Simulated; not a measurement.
# Li8I4Cl4, r2SCAN: a self-consistent calculation at fixed positions

Program: an electronic-structure code (development build), plane waves with its own PAW datasets. The cell is a known structure type with other elements put in, at an estimated volume. It was generated, and needn't be a real material.

## Input

Lengths are in Å, energies in eV and positions fractional. Keys for the starting density, mixing and convergence are left out.

```yaml
crystal:
  lattice:
    - [6.775088, 0.0, 0.0]
    - [7.9e-05, 6.775088, 0.0]
    - [3.9e-05, 3.9e-05, 8.912776]
  atoms:
    - { symbol: Li, position: [0.7501, 0.2501, 0.66262] }
    - { symbol: Li, position: [0.2499, 0.7499, 0.66262] }
    - { symbol: Li, position: [0.2501, 0.2499, 0.66261] }
    - { symbol: Li, position: [0.7499, 0.7501, 0.66261] }
    - { symbol: Li, position: [0.2501, 0.7501, 0.16262] }
    - { symbol: Li, position: [0.7499, 0.2499, 0.16261] }
    - { symbol: Li, position: [0.7501, 0.7499, 0.16261] }
    - { symbol: Li, position: [0.2499, 0.2501, 0.16261] }
    - { symbol: I, position: [0.0, 0.0, 0.50689] }
    - { symbol: I, position: [0.5, 0.5, 0.50689] }
    - { symbol: I, position: [0.5, 0.5, 0.00689] }
    - { symbol: I, position: [0.0, 0.0, 0.00689] }
    - { symbol: Cl, position: [0.0, 0.5, 0.258] }
    - { symbol: Cl, position: [0.5, 0.0, 0.258] }
    - { symbol: Cl, position: [0.5, 0.0, 0.758] }
    - { symbol: Cl, position: [0.0, 0.5, 0.758] }
kpoints:
  mp_grid: { grid: [3, 3, 2], shift: [0.0, 0.0, 0.5] }
magnetization:
  spin_polarized: false
scf:
  occupations: { method: fermi_dirac }
  lower_state_search: "off"
hamiltonian:
  pseudopotentials: { kind: paw }
  xc: r2scan
basis:
  ecutwfc: 500
```

## Result

- Free energy: -36113.6500 eV per cell, -2257.1031 eV per atom (its zero depends on the PAW datasets)
- Energy extrapolated to zero smearing: -36113.6500 eV per cell
- Valence electrons: 120
- k-points at the start of the run: 6
- Spin: not polarised

Electrons near each atom are the smooth valence density's integral over a sphere (radii in Å: Li 1.40, I 1.40, Cl 1.28). The spheres may overlap, only waves up to 11 Å⁻¹ are summed, and the values aren't ionic charges.

| Atom | Electrons |
|---|---|
| Li 1 | 2.56 |
| Li 2 | 2.56 |
| Li 3 | 2.56 |
| Li 4 | 2.56 |
| Li 5 | 2.56 |
| Li 6 | 2.56 |
| Li 7 | 2.56 |
| Li 8 | 2.56 |
| I 9 | 15.17 |
| I 10 | 15.17 |
| I 11 | 15.17 |
| I 12 | 15.17 |
| Cl 13 | 6.24 |
| Cl 14 | 6.24 |
| Cl 15 | 6.24 |
| Cl 16 | 6.24 |

Long-wave Fourier components of the smooth valence density, as its integral over the cell times exp(-iG·r), in electrons:

| h k l | d, Å | Re | Im |
|---|---|---|---|
| 1 1 0 | 4.791 | 32.6 | 0.00 |
| 1 -1 0 | 4.791 | 32.6 | 0.00 |
| 0 0 2 | 4.456 | 24.1 | -18.2 |
| 0 2 0 | 3.388 | 46.3 | 0.00 |
| 2 0 0 | 3.388 | 46.3 | 0.00 |
| 1 1 2 | 3.263 | 59.1 | -5.45 |
| 1 1 -2 | 3.263 | 59.1 | 5.45 |
| 1 -1 2 | 3.263 | 59.1 | -5.45 |
| 1 -1 -2 | 3.263 | 59.1 | 5.45 |
| 0 2 2 | 2.697 | 30.8 | 10.2 |
| 2 0 2 | 2.697 | 30.8 | 10.2 |
| 0 2 -2 | 2.697 | 30.8 | -10.2 |
| 2 0 -2 | 2.697 | 30.8 | -10.2 |

This state isn't known to be the ground state.
